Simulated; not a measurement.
# N7C4Pb4, PBE: a self-consistent calculation at fixed positions

Program: an electronic-structure code (development build), plane waves with its own PAW datasets. The cell is a crystal's, with a point defect. It was generated, and needn't be a real material.

## Input

Lengths are in Å, energies in eV and positions fractional. Keys for the starting density, mixing and convergence are left out.

```yaml
crystal:
  lattice:
    - [5.539024, -0.000791, 0.000733]
    - [-0.001672, 11.700231, 8.3e-05]
    - [0.000511, 2.7e-05, 3.85916]
  atoms:
    - { symbol: "N", position: [0.432487, 0.140969, 0.478249] }
    - { symbol: "N", position: [0.569786, 0.854355, 0.978601] }
    - { symbol: "N", position: [0.924606, 0.355022, 0.47725] }
    - { symbol: C, position: [0.617279, 0.101664, 0.463728] }
    - { symbol: C, position: [0.379661, 0.900321, 0.962074] }
    - { symbol: C, position: [0.879822, 0.604041, 0.963841] }
    - { symbol: C, position: [0.117395, 0.397349, 0.463418] }
    - { symbol: Pb, position: [0.101711, 0.138185, 0.0051] }
    - { symbol: Pb, position: [0.895118, 0.864527, 0.505783] }
    - { symbol: Pb, position: [0.394891, 0.638601, 0.495971] }
    - { symbol: Pb, position: [0.607344, 0.361309, 0.000563] }
    - { symbol: "N", position: [0.834813, 0.060178, 0.454194] }
    - { symbol: "N", position: [0.169546, 0.938349, 0.94827] }
    - { symbol: "N", position: [0.681053, 0.559846, 0.944533] }
    - { symbol: "N", position: [0.32647, 0.442601, 0.456854] }
kpoints:
  mp_grid: { grid: [3, 2, 5], shift: [0.5, 0.0, 0.0] }
magnetization:
  spin_polarized: false
scf:
  occupations: { method: fermi_dirac }
  lower_state_search: "off"
hamiltonian:
  pseudopotentials: { kind: paw }
  xc: pbe
basis:
  ecutwfc: 420
```

## Result

- Free energy: -51312.2292 eV per cell, -3420.8153 eV per atom (its zero depends on the PAW datasets)
- Energy extrapolated to zero smearing: -51312.1667 eV per cell
- Valence electrons: 107
- k-points at the start of the run: 16
- Spin: not polarised

Electrons near each atom are the smooth valence density's integral over a sphere (radii in Å: N 1.02, C 1.06, Pb 1.40). The spheres may overlap, only waves up to 11 Å⁻¹ are summed, and the values aren't ionic charges.

| Atom | Electrons |
|---|---|
| N 1 | 5.50 |
| N 2 | 5.35 |
| N 3 | 5.37 |
| C 4 | 5.42 |
| C 5 | 5.35 |
| C 6 | 4.27 |
| C 7 | 5.28 |
| Pb 8 | 11.87 |
| Pb 9 | 11.89 |
| Pb 10 | 11.87 |
| Pb 11 | 11.85 |
| N 12 | 5.21 |
| N 13 | 5.30 |
| N 14 | 5.28 |
| N 15 | 5.24 |

Long-wave Fourier components of the smooth valence density, as the integral over the cell of the density times exp(-iG·r), in electrons:

| h k l | d, Å | Re | Im |
|---|---|---|---|
| 0 1 0 | 11.700 | 3.34 | -3.78 |
| 0 2 0 | 5.850 | 6.56 | 4.23 |
| 1 0 0 | 5.539 | -3.24 | 2.43 |
| 1 -1 0 | 5.007 | 15.9 | 2.03 |
| 1 1 0 | 5.006 | 13.8 | -4.51 |
| 1 -2 0 | 4.023 | 12.3 | -3.96 |
| 1 2 0 | 4.022 | -9.78 | 2.79 |
| 0 3 0 | 3.900 | -3.22 | -1.32 |
| 0 0 1 | 3.859 | -4.01 | -0.32 |
| 0 1 1 | 3.665 | -2.51 | -5.74 |
| 0 1 -1 | 3.665 | 6.90 | -6.56 |
| 0 2 1 | 3.221 | -0.99 | 3.86 |
| 0 2 -1 | 3.221 | 1.37 | 3.07 |
| 1 -3 0 | 3.189 | -6.49 | 2.38 |

This state isn't known to be the ground state.
